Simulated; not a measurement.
# Co2Br2F7, LDA: a self-consistent calculation at fixed positions

Program: an electronic-structure code (development build), plane waves with its own PAW datasets. The cell is disordered. It was generated, and needn't be a real material.

## Input

Lengths are in Å, energies in eV and positions fractional. Keys for the starting density, mixing and convergence are left out.

```yaml
crystal:
  lattice:
    - [5.603615, 0.079624, 0.955079]
    - [-0.067832, 5.933508, 0.040442]
    - [-0.345676, 0.538934, 6.03121]
  atoms:
    - { symbol: Co, position: [0.117885, 0.554055, 0.384595] }
    - { symbol: Co, position: [0.720043, 0.151662, 0.390508] }
    - { symbol: Br, position: [0.874218, 0.362086, 0.881963] }
    - { symbol: Br, position: [0.196407, 0.01441, 0.61586] }
    - { symbol: F, position: [0.538133, 0.771545, 0.229228] }
    - { symbol: F, position: [0.211958, 0.673251, 0.936489] }
    - { symbol: F, position: [0.063226, 0.962964, 0.111925] }
    - { symbol: F, position: [0.78739, 0.801594, 0.775965] }
    - { symbol: F, position: [0.35581, 0.195132, 0.128583] }
    - { symbol: F, position: [0.604682, 0.610808, 0.555289] }
    - { symbol: F, position: [0.424076, 0.344257, 0.78442] }
kpoints:
  mp_grid: { grid: [3, 3, 3], shift: [0.5, 0.0, 0.0] }
magnetization:
  spin_polarized: false
scf:
  occupations: { method: methfessel_paxton, width: 0.1308 }
  lower_state_search: "off"
hamiltonian:
  pseudopotentials: { kind: paw }
  xc: lda
basis:
  ecutwfc: 420
```

## Result

- Free energy: -21039.8435 eV per cell, -1912.7130 eV per atom (its zero depends on the PAW datasets)
- Energy extrapolated to zero smearing: -21039.8331 eV per cell
- Valence electrons: 97
- k-points at the start of the run: 14
- Spin: not polarised

Electrons near each atom are the smooth valence density's integral over a sphere (radii in Å: Co 1.39, Br 1.40, F 0.96). The spheres may overlap, only waves up to 11 Å⁻¹ are summed, and the values aren't ionic charges.

| Atom | Electrons |
|---|---|
| Co 1 | 15.43 |
| Co 2 | 15.46 |
| Br 3 | 5.55 |
| Br 4 | 5.59 |
| F 5 | 6.40 |
| F 6 | 6.40 |
| F 7 | 6.41 |
| F 8 | 6.41 |
| F 9 | 6.40 |
| F 10 | 6.39 |
| F 11 | 6.39 |

Long-wave Fourier components of the smooth valence density, as its integral over the cell times exp(-iG·r), in electrons:

| h k l | d, Å | Re | Im |
|---|---|---|---|
| 0 0 1 | 5.999 | -10.3 | -10.4 |
| 0 1 0 | 5.906 | -3.74 | 0.87 |
| 1 0 0 | 5.649 | 1.40 | -1.71 |
| 0 1 1 | 4.428 | 2.72 | -3.49 |
| 1 0 1 | 4.364 | -1.35 | -14.2 |
| 1 -1 0 | 4.097 | -7.45 | 4.56 |
| 1 1 0 | 4.068 | 3.80 | 16.8 |
| 0 1 -1 | 4.019 | 9.28 | 8.18 |
| 1 0 -1 | 3.900 | 3.72 | -9.66 |
| 1 1 1 | 3.624 | 5.23 | -6.36 |
| 1 -1 1 | 3.406 | 22.2 | 8.54 |
| 1 -1 -1 | 3.360 | 1.94 | -28.8 |
| 1 1 -1 | 3.158 | -5.15 | -4.74 |
| 0 0 2 | 2.999 | -2.17 | 16.8 |

This state isn't known to be the ground state.
